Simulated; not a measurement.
# GdPd2Al3, r2SCAN +U: a self-consistent calculation at fixed positions

Program: an electronic-structure code (development build), plane waves with its own PAW datasets. The cell is strained, with displaced atoms. It was generated, and needn't be a real material.

## Input

Lengths are in Å, energies in eV and positions fractional. Keys for the starting density, mixing and convergence are left out.

```yaml
crystal:
  lattice:
    - [5.29356, -0.040528, 0.03961]
    - [-2.681878, 4.4555, -0.054215]
    - [0.030808, -0.030903, 4.204612]
  atoms:
    - { symbol: Gd, position: [0.985564, 0.003785, 0.013889] }
    - { symbol: Pd, position: [0.323794, 0.653879, 0.945236] }
    - { symbol: Pd, position: [0.654675, 0.318595, 0.993906] }
    - { symbol: Al, position: [0.490561, 0.011368, 0.509403] }
    - { symbol: Al, position: [0.46483, 0.462502, 0.537953] }
    - { symbol: Al, position: [0.964315, 0.441449, 0.479731] }
kpoints:
  mp_grid: { grid: [4, 4, 4], shift: [0.0, 0.5, 0.5] }
magnetization:
  spin_polarized: true
scf:
  occupations: { method: fermi_dirac, width: 0.0147 }
hamiltonian:
  pseudopotentials: { kind: paw }
  xc: r2scan
  hubbard:
    projectors: all-electron-ortho-atomic
    sites:
      - { species: Gd, l: f, u_eff: 5.68 }
      - { species: Pd, l: d, u_eff: 3.41 }
basis:
  ecutwfc: 500
```

## Result

- Free energy: -24940.8912 eV per cell, -4156.8152 eV per atom (its zero depends on the PAW datasets)
- Energy extrapolated to zero smearing: -24940.8905 eV per cell
- Valence electrons: 63
- k-points at the start of the run: 32
- Spin: collinear
- Total spin moment of the cell: about 7.2 μB

Electrons near each atom are the smooth valence density's integral over a sphere (radii in Å: Gd 1.40, Pd 1.40, Al 1.40). The spheres may overlap, only waves up to 11 Å⁻¹ are summed, and the values aren't ionic charges. The spin moments are the program's own, from other spheres that don't overlap.

| Atom | Electrons | Spin moment, μB |
|---|---|---|
| Gd 1 | 15.71 | 7.09 |
| Pd 2 | 17.72 | -0.02 |
| Pd 3 | 17.77 | -0.02 |
| Al 4 | 2.61 | -0.02 |
| Al 5 | 2.61 | -0.01 |
| Al 6 | 2.52 | -0.01 |

Long-wave Fourier components of the smooth valence density, as its integral over the cell times exp(-iG·r), in electrons:

| h k l | d, Å | Re | Im |
|---|---|---|---|
| 1 -1 0 | 4.576 | -2.66 | 1.85 |
| 1 0 0 | 4.514 | -2.85 | 0.15 |
| 0 1 0 | 4.434 | -2.25 | -2.62 |
| 0 0 1 | 4.204 | 37.0 | 4.51 |
| 1 -1 1 | 3.128 | -3.57 | -2.12 |
| 1 0 1 | 3.084 | 2.68 | -2.50 |
| 0 1 -1 | 3.074 | 2.56 | 2.07 |
| 1 0 -1 | 3.069 | -4.13 | 4.02 |
| 1 -1 -1 | 3.065 | 2.49 | 3.77 |
| 0 1 1 | 3.028 | -3.35 | -4.83 |
| 2 -1 0 | 2.646 | 29.6 | 2.82 |
| 1 -2 0 | 2.598 | 29.1 | -1.06 |
| 1 1 0 | 2.564 | 28.7 | 3.72 |
| 2 -2 0 | 2.288 | -1.44 | 2.10 |

This state isn't known to be the ground state.
